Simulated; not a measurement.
# Dy4As4Te4, PBE: a self-consistent calculation at fixed positions

Program: an electronic-structure code (development build), plane waves with its own PAW datasets. The cell is strained, with displaced atoms. It was generated, and needn't be a real material.

## Input

Lengths are in Å, energies in eV and positions fractional. Keys for the starting density, mixing and convergence are left out.

```yaml
crystal:
  lattice:
    - [7.718386, -0.040906, 0.075355]
    - [-0.021965, 4.022774, 0.072924]
    - [0.098817, 0.178093, 9.617098]
  atoms:
    - { symbol: Dy, position: [0.221984, 0.24398, 0.34485] }
    - { symbol: Dy, position: [0.274124, 0.770569, 0.84653] }
    - { symbol: Dy, position: [0.725531, 0.206053, 0.150576] }
    - { symbol: Dy, position: [0.769237, 0.728794, 0.656536] }
    - { symbol: As, position: [0.093296, 0.237422, 0.033449] }
    - { symbol: As, position: [0.393517, 0.743968, 0.543067] }
    - { symbol: As, position: [0.58756, 0.24057, 0.451777] }
    - { symbol: As, position: [0.915119, 0.729272, 0.965914] }
    - { symbol: Te, position: [0.097338, 0.293414, 0.656486] }
    - { symbol: Te, position: [0.425319, 0.790251, 0.153094] }
    - { symbol: Te, position: [0.579054, 0.282724, 0.848693] }
    - { symbol: Te, position: [0.936082, 0.725994, 0.345917] }
kpoints:
  mp_grid: { grid: [3, 5, 2], shift: [0.5, 0.5, 0.5] }
magnetization:
  spin_polarized: false
scf:
  occupations: { method: fermi_dirac }
  lower_state_search: "off"
hamiltonian:
  pseudopotentials: { kind: paw }
  xc: pbe
basis:
  ecutwfc: 420
```

## Result

- Free energy: -89763.8162 eV per cell, -7480.3180 eV per atom (its zero depends on the PAW datasets)
- Energy extrapolated to zero smearing: -89762.3084 eV per cell
- Valence electrons: 204
- k-points at the start of the run: 15
- Spin: not polarised

Electrons near each atom are the smooth valence density's integral over a sphere (radii in Å: Dy 1.40, As 1.40, Te 1.40). The spheres may overlap, only waves up to 11 Å⁻¹ are summed, and the values aren't ionic charges.

| Atom | Electrons |
|---|---|
| Dy 1 | 17.94 |
| Dy 2 | 17.94 |
| Dy 3 | 17.93 |
| Dy 4 | 17.88 |
| As 5 | 14.06 |
| As 6 | 13.99 |
| As 7 | 13.97 |
| As 8 | 14.07 |
| Te 9 | 14.21 |
| Te 10 | 14.23 |
| Te 11 | 14.23 |
| Te 12 | 14.21 |

Long-wave Fourier components of the smooth valence density, as its integral over the cell times exp(-iG·r), in electrons:

| h k l | d, Å | Re | Im |
|---|---|---|---|
| 0 0 1 | 9.611 | 1.75 | -0.08 |
| 1 0 0 | 7.717 | 0.16 | -4.18 |
| 1 0 1 | 6.078 | 11.1 | 1.71 |
| 1 0 -1 | 5.958 | 8.29 | 3.51 |
| 0 0 2 | 4.805 | 2.96 | 0.99 |
| 1 0 2 | 4.117 | 24.1 | 0.93 |
| 1 0 -2 | 4.042 | -21.4 | -1.88 |
| 0 1 0 | 4.021 | -0.08 | 0.44 |
| 2 0 0 | 3.858 | -13.5 | -4.10 |
| 0 1 1 | 3.759 | -16.4 | -10.3 |
| 0 1 -1 | 3.661 | 28.6 | 9.30 |
| 2 0 1 | 3.606 | 8.12 | -4.53 |
| 1 -1 0 | 3.582 | -6.18 | -3.74 |
| 2 0 -1 | 3.556 | -3.14 | 4.98 |

This state isn't known to be the ground state.
